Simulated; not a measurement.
# IrLa2In8, PBE: a self-consistent calculation at fixed positions

Program: an electronic-structure code (development build), plane waves with its own PAW datasets. The cell is a slab in vacuum. It was generated, and needn't be a real material.

## Input

Lengths are in Å, energies in eV and positions fractional. Keys for the starting density, mixing and convergence are left out.

```yaml
crystal:
  lattice:
    - [6.632056, 0.0, 0.0]
    - [0.01855, 12.227127, 0.0]
    - [0.0, 0.0, 13.140626]
  atoms:
    - { symbol: Ir, position: [0.887732, 0.494684, 0.078769] }
    - { symbol: La, position: [0.859818, 0.801072, 0.062237] }
    - { symbol: La, position: [0.843513, 0.192686, 0.062098] }
    - { symbol: In, position: [0.64405, 0.989835, 0.191064] }
    - { symbol: In, position: [0.14026, 0.989893, 0.190832] }
    - { symbol: In, position: [0.138577, 0.613149, 0.201115] }
    - { symbol: In, position: [0.60988, 0.607968, 0.181493] }
    - { symbol: In, position: [0.12892, 0.369999, 0.190993] }
    - { symbol: In, position: [0.62186, 0.379334, 0.188166] }
    - { symbol: In, position: [0.384131, 0.789747, 0.054269] }
    - { symbol: In, position: [0.388457, 0.187188, 0.063105] }
kpoints:
  mp_grid: { grid: [3, 2, 1], shift: [0.5, 0.0, 0.0] }
magnetization:
  spin_polarized: false
scf:
  occupations: { method: fermi_dirac }
  lower_state_search: "off"
hamiltonian:
  pseudopotentials: { kind: paw }
  xc: pbe
basis:
  ecutwfc: 420
```

## Result

- Free energy: -69212.8272 eV per cell, -6292.0752 eV per atom (its zero depends on the PAW datasets)
- Energy extrapolated to zero smearing: -69212.6404 eV per cell
- Valence electrons: 143
- k-points at the start of the run: 4
- Spin: not polarised

Electrons near each atom are the smooth valence density's integral over a sphere (radii in Å: Ir 1.40, La 1.40, In 1.40). The spheres may overlap, only waves up to 11 Å⁻¹ are summed, and the values aren't ionic charges.

| Atom | Electrons |
|---|---|
| Ir 1 | 15.85 |
| La 2 | 8.18 |
| La 3 | 8.20 |
| In 4 | 11.37 |
| In 5 | 11.32 |
| In 6 | 11.40 |
| In 7 | 11.48 |
| In 8 | 11.43 |
| In 9 | 11.47 |
| In 10 | 11.38 |
| In 11 | 11.40 |

Long-wave Fourier components of the smooth valence density, as its integral over the cell times exp(-iG·r), in electrons:

| h k l | d, Å | Re | Im |
|---|---|---|---|
| 0 0 1 | 13.141 | 84.4 | -95.0 |
| 0 1 0 | 12.227 | -13.7 | 0.04 |
| 0 1 1 | 8.951 | -6.07 | 13.0 |
| 0 1 -1 | 8.951 | -4.78 | -12.7 |
| 1 0 0 | 6.632 | 2.64 | 6.81 |
| 0 0 2 | 6.570 | -12.6 | -86.5 |
| 0 2 0 | 6.114 | 10.6 | 1.12 |
| 1 0 1 | 5.921 | 4.04 | 5.18 |
| 1 0 -1 | 5.921 | -1.14 | 9.18 |
| 1 1 0 | 5.833 | -9.66 | -9.50 |
| 1 -1 0 | 5.826 | -13.1 | -8.20 |
| 0 1 2 | 5.788 | 6.91 | 11.5 |
| 0 1 -2 | 5.788 | 9.41 | -9.85 |
| 0 2 1 | 5.543 | -3.09 | -19.8 |

This state isn't known to be the ground state.
